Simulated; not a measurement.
# Co2V2O8, PBE +U: a self-consistent calculation at fixed positions

Program: an electronic-structure code (development build), plane waves with its own PAW datasets. The cell is a known structure type with other elements put in, at an estimated volume. It was generated, and needn't be a real material.

## Input

Lengths are in Å, energies in eV and positions fractional. Keys for the starting density, mixing and convergence are left out.

```yaml
crystal:
  lattice:
    - [2.77120862, 4.16784981, 0.0]
    - [2.77120862, -4.16784981, 0.0]
    - [0.0, 0.0, -6.25478436]
  atoms:
    - { symbol: Co, position: [0.0, 0.0, 0.0], spin: 3.0 }
    - { symbol: Co, position: [0.0, 0.0, 0.5], spin: 3.0 }
    - { symbol: V, position: [0.357, 0.643, 0.75], spin: 2.0 }
    - { symbol: V, position: [0.643, 0.357, 0.25], spin: 2.0 }
    - { symbol: O, position: [0.24, 0.76, 0.967], spin: 0.0 }
    - { symbol: O, position: [0.76, 0.24, 0.467], spin: 0.0 }
    - { symbol: O, position: [0.76, 0.24, 0.033], spin: 0.0 }
    - { symbol: O, position: [0.24, 0.76, 0.533], spin: 0.0 }
    - { symbol: O, position: [0.722, 0.778, 0.75], spin: 0.0 }
    - { symbol: O, position: [0.278, 0.222, 0.25], spin: 0.0 }
    - { symbol: O, position: [0.778, 0.722, 0.25], spin: 0.0 }
    - { symbol: O, position: [0.222, 0.278, 0.75], spin: 0.0 }
kpoints:
  mp_grid: { grid: [4, 4, 3], shift: [0.0, 0.0, 0.0] }
magnetization:
  spin_polarized: true
scf:
  occupations: { method: fermi_dirac, width: 0.0322 }
  lower_state_search: full
hamiltonian:
  pseudopotentials: { kind: paw }
  xc: pbe
  hubbard:
    projectors: atomic
    sites:
      - { species: Co, l: d, u_eff: 1.98 }
      - { species: V, l: d, u_eff: 3.74 }
basis:
  ecutwfc: 420
```

## Result

- Free energy: -20604.6827 eV per cell, -1717.0569 eV per atom (its zero depends on the PAW datasets)
- Energy extrapolated to zero smearing: -20604.6827 eV per cell
- Valence electrons: 108
- k-points at the start of the run: 26 (the crystal's symmetry wasn't imposed)
- Spin: collinear
- Total spin moment of the cell: about 0.0 μB

Electrons near each atom are the smooth valence density's integral over a sphere (radii in Å: Co 1.39, V 1.40, O 0.95). The spheres may overlap, only waves up to 11 Å⁻¹ are summed, and the values aren't ionic charges. The spin moments are the program's own, from other spheres that don't overlap.

| Atom | Electrons | Spin moment, μB |
|---|---|---|
| Co 1 | 16.39 | -2.86 |
| Co 2 | 16.39 | 2.86 |
| V 3 | 15.24 | 0.00 |
| V 4 | 15.24 | 0.00 |
| O 5 | 5.70 | -0.14 |
| O 6 | 5.70 | 0.14 |
| O 7 | 5.70 | -0.14 |
| O 8 | 5.70 | 0.14 |
| O 9 | 5.76 | 0.00 |
| O 10 | 5.76 | 0.00 |
| O 11 | 5.76 | 0.00 |
| O 12 | 5.76 | 0.00 |

Long-wave Fourier components of the smooth valence density, as its integral over the cell times exp(-iG·r), in electrons:

| h k l | d, Å | Re | Im |
|---|---|---|---|
| 0 1 0 | 4.615 | 17.4 | 0.00 |
| 1 0 0 | 4.615 | 17.4 | 0.00 |
| 1 -1 0 | 4.168 | 22.3 | 0.00 |
| 0 1 1 | 3.714 | -18.6 | 0.00 |
| 0 1 -1 | 3.714 | 18.6 | 0.00 |
| 1 0 1 | 3.714 | 18.6 | 0.00 |
| 1 0 -1 | 3.714 | -18.6 | 0.00 |
| 1 -1 1 | 3.468 | -23.5 | 0.00 |
| 1 -1 -1 | 3.468 | 23.5 | 0.00 |
| 0 0 2 | 3.127 | 6.47 | 0.00 |
| 1 1 0 | 2.771 | 38.9 | 0.00 |
| 0 1 2 | 2.589 | 32.8 | 0.00 |
| 0 1 -2 | 2.589 | 32.8 | 0.00 |
| 1 0 2 | 2.589 | 32.8 | 0.00 |

This state isn't known to be the ground state.
